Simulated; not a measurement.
# Nb8O24K8, PBE +U: a self-consistent calculation at fixed positions

Program: an electronic-structure code (development build), plane waves with its own PAW datasets. The cell is a crystal's, with a point defect. It was generated, and needn't be a real material.

## Input

Lengths are in Å, energies in eV and positions fractional. Keys for the starting density, mixing and convergence are left out.

```yaml
crystal:
  lattice:
    - [8.13809323, 0.0, 0.0]
    - [0.0, 8.13809323, 0.0]
    - [0.0, 0.0, 8.13809323]
  atoms:
    - { symbol: Nb, position: [0.0, 0.0, 0.0], spin: 1.0 }
    - { symbol: Nb, position: [0.0, 0.0, 0.5] }
    - { symbol: Nb, position: [0.0, 0.5, 0.0] }
    - { symbol: Nb, position: [0.0, 0.5, 0.5] }
    - { symbol: Nb, position: [0.5, 0.0, 0.0] }
    - { symbol: Nb, position: [0.5, 0.0, 0.5] }
    - { symbol: Nb, position: [0.5, 0.5, 0.0] }
    - { symbol: Nb, position: [0.5, 0.5, 0.5] }
    - { symbol: O, position: [0.266028445, 0.0, 0.0] }
    - { symbol: O, position: [0.25, 0.0, 0.5] }
    - { symbol: O, position: [0.25, 0.5, 0.0] }
    - { symbol: O, position: [0.25, 0.5, 0.5] }
    - { symbol: O, position: [0.733971555, 0.0, 0.0] }
    - { symbol: O, position: [0.75, 0.0, 0.5] }
    - { symbol: O, position: [0.75, 0.5, 0.0] }
    - { symbol: O, position: [0.75, 0.5, 0.5] }
    - { symbol: O, position: [0.0, 0.266028445, 0.0] }
    - { symbol: O, position: [0.0, 0.25, 0.5] }
    - { symbol: O, position: [0.0, 0.733971555, 0.0] }
    - { symbol: O, position: [0.0, 0.75, 0.5] }
    - { symbol: O, position: [0.5, 0.25, 0.0] }
    - { symbol: O, position: [0.5, 0.25, 0.5] }
    - { symbol: O, position: [0.5, 0.75, 0.0] }
    - { symbol: O, position: [0.5, 0.75, 0.5] }
    - { symbol: O, position: [0.0, 0.0, 0.266028445] }
    - { symbol: O, position: [0.0, 0.0, 0.733971555] }
    - { symbol: O, position: [0.0, 0.5, 0.25] }
    - { symbol: O, position: [0.0, 0.5, 0.75] }
    - { symbol: O, position: [0.5, 0.0, 0.25] }
    - { symbol: O, position: [0.5, 0.0, 0.75] }
    - { symbol: O, position: [0.5, 0.5, 0.25] }
    - { symbol: O, position: [0.5, 0.5, 0.75] }
    - { symbol: K, position: [0.25, 0.25, 0.25] }
    - { symbol: K, position: [0.25, 0.25, 0.75] }
    - { symbol: K, position: [0.25, 0.75, 0.25] }
    - { symbol: K, position: [0.25, 0.75, 0.75] }
    - { symbol: K, position: [0.75, 0.25, 0.25] }
    - { symbol: K, position: [0.75, 0.25, 0.75] }
    - { symbol: K, position: [0.75, 0.75, 0.25] }
    - { symbol: K, position: [0.75, 0.75, 0.75] }
kpoints:
  mp_grid: { grid: [3, 3, 3], shift: [0.0, 0.0, 0.0] }
magnetization:
  spin_polarized: true
scf:
  occupations: { method: fermi_dirac, width: 0.0812 }
hamiltonian:
  pseudopotentials: { kind: paw }
  xc: pbe
  hubbard:
    projectors: all-electron-ortho-atomic
    sites: [{ species: Nb, l: d, u_eff: 4.78 }]
basis:
  ecutwfc: 420
total_charge: -1
```

## Result

- Free energy: -62328.8906 eV per cell, -1558.2223 eV per atom (its zero depends on the PAW datasets)
- Energy extrapolated to zero smearing: -62328.8904 eV per cell
- Valence electrons: 321
- k-points at the start of the run: 14 (the crystal's symmetry wasn't imposed)
- Spin: collinear

Electrons near each atom are the smooth valence density's integral over a sphere (radii in Å: Nb 1.40, O 0.95, K 1.40). The spheres may overlap, only waves up to 11 Å⁻¹ are summed, and the values aren't ionic charges. The spin moments are the program's own, from other spheres that don't overlap.

| Atom | Electrons | Spin moment, μB |
|---|---|---|
| Nb 1 | 11.11 | 0.56 |
| Nb 2 | 11.97 | 0.02 |
| Nb 3 | 11.97 | 0.02 |
| Nb 4 | 11.60 | 0.01 |
| Nb 5 | 11.97 | 0.02 |
| Nb 6 | 11.60 | 0.01 |
| Nb 7 | 11.60 | 0.01 |
| Nb 8 | 11.59 | 0.00 |
| O 9 | 5.77 | -0.01 |
| O 10 | 5.75 | 0.00 |
| O 11 | 5.75 | 0.00 |
| O 12 | 5.75 | 0.00 |
| O 13 | 5.77 | -0.01 |
| O 14 | 5.75 | 0.00 |
| O 15 | 5.75 | 0.00 |
| O 16 | 5.75 | 0.00 |
| O 17 | 5.77 | -0.01 |
| O 18 | 5.75 | 0.00 |
| O 19 | 5.77 | -0.01 |
| O 20 | 5.75 | 0.00 |
| O 21 | 5.75 | 0.00 |
| O 22 | 5.75 | 0.00 |
| O 23 | 5.75 | 0.00 |
| O 24 | 5.75 | 0.00 |
| O 25 | 5.77 | -0.01 |
| O 26 | 5.77 | -0.01 |
| O 27 | 5.75 | 0.00 |
| O 28 | 5.75 | 0.00 |
| O 29 | 5.75 | 0.00 |
| O 30 | 5.75 | 0.00 |
| O 31 | 5.75 | 0.00 |
| O 32 | 5.75 | 0.00 |
| K 33 | 7.91 | 0.00 |
| K 34 | 7.92 | 0.00 |
| K 35 | 7.92 | 0.00 |
| K 36 | 7.92 | 0.00 |
| K 37 | 7.92 | 0.00 |
| K 38 | 7.92 | 0.00 |
| K 39 | 7.92 | 0.00 |
| K 40 | 7.91 | 0.00 |

Long-wave Fourier components of the smooth valence density, as its integral over the cell times exp(-iG·r), in electrons:

| h k l | d, Å | Re | Im |
|---|---|---|---|
| 0 0 1 | 8.138 | -1.13 | 0.00 |
| 0 1 0 | 8.138 | -1.13 | 0.00 |
| 1 0 0 | 8.138 | -1.13 | 0.00 |
| 0 1 1 | 5.755 | -2.35 | 0.00 |
| 0 1 -1 | 5.755 | -2.31 | 0.00 |
| 1 0 1 | 5.755 | -2.35 | 0.00 |
| 1 0 -1 | 5.755 | -2.31 | 0.00 |
| 1 1 0 | 5.755 | -2.35 | 0.00 |
| 1 -1 0 | 5.755 | -2.31 | 0.00 |
| 1 1 1 | 4.699 | -3.36 | 0.00 |
| 1 1 -1 | 4.699 | -3.31 | 0.00 |
| 1 -1 1 | 4.699 | -3.31 | 0.00 |
| 1 -1 -1 | 4.699 | -3.31 | 0.00 |
| 0 0 2 | 4.069 | 59.4 | 0.00 |

This state isn't known to be the ground state.
